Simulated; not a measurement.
# O9Mn2Na2Ca3, r2SCAN: a self-consistent calculation at fixed positions

Program: an electronic-structure code (development build), plane waves with its own PAW datasets. The cell is a known structure type with other elements put in, at an estimated volume. It was generated, and needn't be a real material.

## Input

Lengths are in Å, energies in eV and positions fractional. Keys for the starting density, mixing and convergence are left out.

```yaml
crystal:
  lattice:
    - [2.858596, 4.951233, 0.0]
    - [-2.858596, 4.951233, 0.0]
    - [-2.858596, 1.650408, 7.868928]
  atoms:
    - { symbol: O, position: [0.1574, 0.0548, 0.312] }
    - { symbol: O, position: [0.7878, 0.8454, 0.312] }
    - { symbol: O, position: [0.3668, 0.4758, 0.312] }
    - { symbol: O, position: [0.2122, 0.9452, 0.688] }
    - { symbol: O, position: [0.6332, 0.1546, 0.688] }
    - { symbol: O, position: [0.8426, 0.5242, 0.688] }
    - { symbol: O, position: [0.2617, 0.7383, 0.0] }
    - { symbol: O, position: [0.0, 0.2617, 0.0] }
    - { symbol: O, position: [0.7383, 0.0, 0.0] }
    - { symbol: Mn, position: [0.06481, 0.87038, 0.19443] }
    - { symbol: Mn, position: [0.93519, 0.12962, 0.80557] }
    - { symbol: Na, position: [0.202, 0.596, 0.606] }
    - { symbol: Na, position: [0.798, 0.404, 0.394] }
    - { symbol: Ca, position: [0.36845, 0.2631, 0.10535] }
    - { symbol: Ca, position: [0.63155, 0.7369, 0.89465] }
    - { symbol: Ca, position: [0.5, 0.0, 0.5] }
kpoints:
  mp_grid: { grid: [4, 4, 3], shift: [0.0, 0.0, 0.0] }
magnetization:
  spin_polarized: false
scf:
  occupations: { method: methfessel_paxton, width: 0.0135 }
  lower_state_search: "off"
hamiltonian:
  pseudopotentials: { kind: paw }
  xc: r2scan
basis:
  ecutwfc: 500
```

## Result

- Free energy: -21373.4242 eV per cell, -1335.8390 eV per atom (its zero depends on the PAW datasets)
- Energy extrapolated to zero smearing: -21373.4242 eV per cell
- Valence electrons: 132
- k-points at the start of the run: 17
- Spin: not polarised

Electrons near each atom are the smooth valence density's integral over a sphere (radii in Å: O 0.95, Mn 1.40, Na 1.40, Ca 1.40). The spheres may overlap, only waves up to 11 Å⁻¹ are summed, and the values aren't ionic charges.

| Atom | Electrons |
|---|---|
| O 1 | 5.60 |
| O 2 | 5.60 |
| O 3 | 5.60 |
| O 4 | 5.60 |
| O 5 | 5.60 |
| O 6 | 5.60 |
| O 7 | 5.60 |
| O 8 | 5.60 |
| O 9 | 5.60 |
| Mn 10 | 14.94 |
| Mn 11 | 14.94 |
| Na 12 | 8.31 |
| Na 13 | 8.31 |
| Ca 14 | 8.60 |
| Ca 15 | 8.60 |
| Ca 16 | 8.59 |

Long-wave Fourier components of the smooth valence density, as its integral over the cell times exp(-iG·r), in electrons:

| h k l | d, Å | Re | Im |
|---|---|---|---|
| 0 0 1 | 7.869 | 5.56 | 0.00 |
| 1 1 0 | 4.846 | 15.7 | 0.00 |
| 1 0 0 | 4.846 | 15.7 | 0.00 |
| 0 1 1 | 4.846 | 15.7 | 0.00 |
| 1 1 1 | 4.566 | 20.7 | 0.00 |
| 1 0 -1 | 4.566 | 20.7 | 0.00 |
| 0 1 0 | 4.566 | 20.7 | 0.00 |
| 0 0 2 | 3.934 | -10.8 | 0.00 |
| 1 0 1 | 3.793 | -4.61 | 0.00 |
| 1 1 -1 | 3.793 | -4.61 | 0.00 |
| 0 1 2 | 3.793 | -4.61 | 0.00 |
| 1 1 2 | 3.417 | 4.06 | 0.01 |
| 0 1 -1 | 3.417 | 4.07 | 0.00 |
| 1 0 -2 | 3.417 | 4.06 | 0.01 |

This state isn't known to be the ground state.
